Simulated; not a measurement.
# Cs2NaVCl6, r2SCAN: a self-consistent calculation at fixed positions

Program: an electronic-structure code (development build), plane waves with its own PAW datasets. The cell is strained, with displaced atoms. It was generated, and needn't be a real material.

## Input

Lengths are in Å, energies in eV and positions fractional. Keys for the starting density, mixing and convergence are left out.

```yaml
crystal:
  lattice:
    - [0.260832, 4.940843, 5.356976]
    - [5.506706, 0.134041, 5.483767]
    - [5.485309, 5.046237, 0.155438]
  atoms:
    - { symbol: Cs, position: [0.252873, 0.239495, 0.270986] }
    - { symbol: Cs, position: [0.762502, 0.756343, 0.739378] }
    - { symbol: Na, position: [0.481518, 0.508824, 0.508282] }
    - { symbol: V, position: [0.986272, 0.998537, 0.992115] }
    - { symbol: Cl, position: [0.230437, 0.771279, 0.756269] }
    - { symbol: Cl, position: [0.795995, 0.243185, 0.752152] }
    - { symbol: Cl, position: [0.770489, 0.233235, 0.22125] }
    - { symbol: Cl, position: [0.212608, 0.77631, 0.231139] }
    - { symbol: Cl, position: [0.755246, 0.787694, 0.223686] }
    - { symbol: Cl, position: [0.247458, 0.223315, 0.767039] }
kpoints:
  mp_grid: { grid: [3, 3, 3], shift: [0.0, 0.0, 0.0] }
magnetization:
  spin_polarized: false
scf:
  occupations: { method: tetrahedron }
  lower_state_search: "off"
hamiltonian:
  pseudopotentials: { kind: paw }
  xc: r2scan
basis:
  ecutwfc: 500
```

## Result

- Free energy: -22297.0683 eV per cell, -2229.7068 eV per atom (its zero depends on the PAW datasets)
- Valence electrons: 82
- k-points at the start of the run: 14
- Spin: not polarised

Electrons near each atom are the smooth valence density's integral over a sphere (radii in Å: Cs 1.40, Na 1.40, V 1.40, Cl 1.28). The spheres may overlap, only waves up to 11 Å⁻¹ are summed, and the values aren't ionic charges.

| Atom | Electrons |
|---|---|
| Cs 1 | 6.68 |
| Cs 2 | 6.68 |
| Na 3 | 8.22 |
| V 4 | 12.20 |
| Cl 5 | 6.25 |
| Cl 6 | 6.34 |
| Cl 7 | 6.23 |
| Cl 8 | 6.28 |
| Cl 9 | 6.26 |
| Cl 10 | 6.23 |

Long-wave Fourier components of the smooth valence density, as the integral over the cell of the density times exp(-iG·r), in electrons:

| h k l | d, Å | Re | Im |
|---|---|---|---|
| 1 1 1 | 6.209 | 8.39 | 1.38 |
| 0 1 0 | 5.993 | 8.98 | 0.35 |
| 0 0 1 | 5.985 | 5.64 | 1.18 |
| 1 0 0 | 5.819 | 8.36 | -0.16 |
| 0 1 1 | 5.356 | 18.1 | -0.77 |
| 1 1 0 | 5.337 | 18.0 | 1.26 |
| 1 0 1 | 4.923 | 18.4 | 3.57 |
| 1 2 1 | 3.884 | 16.6 | -0.17 |
| 1 1 2 | 3.711 | 16.3 | -0.45 |
| 1 0 -1 | 3.685 | 15.7 | 1.74 |
| 2 1 1 | 3.625 | 16.4 | 3.23 |
| 0 1 -1 | 3.612 | 16.2 | 0.74 |
| 1 -1 0 | 3.543 | 16.0 | 1.30 |
| 1 2 2 | 3.296 | 1.39 | 2.10 |

This state isn't known to be the ground state.
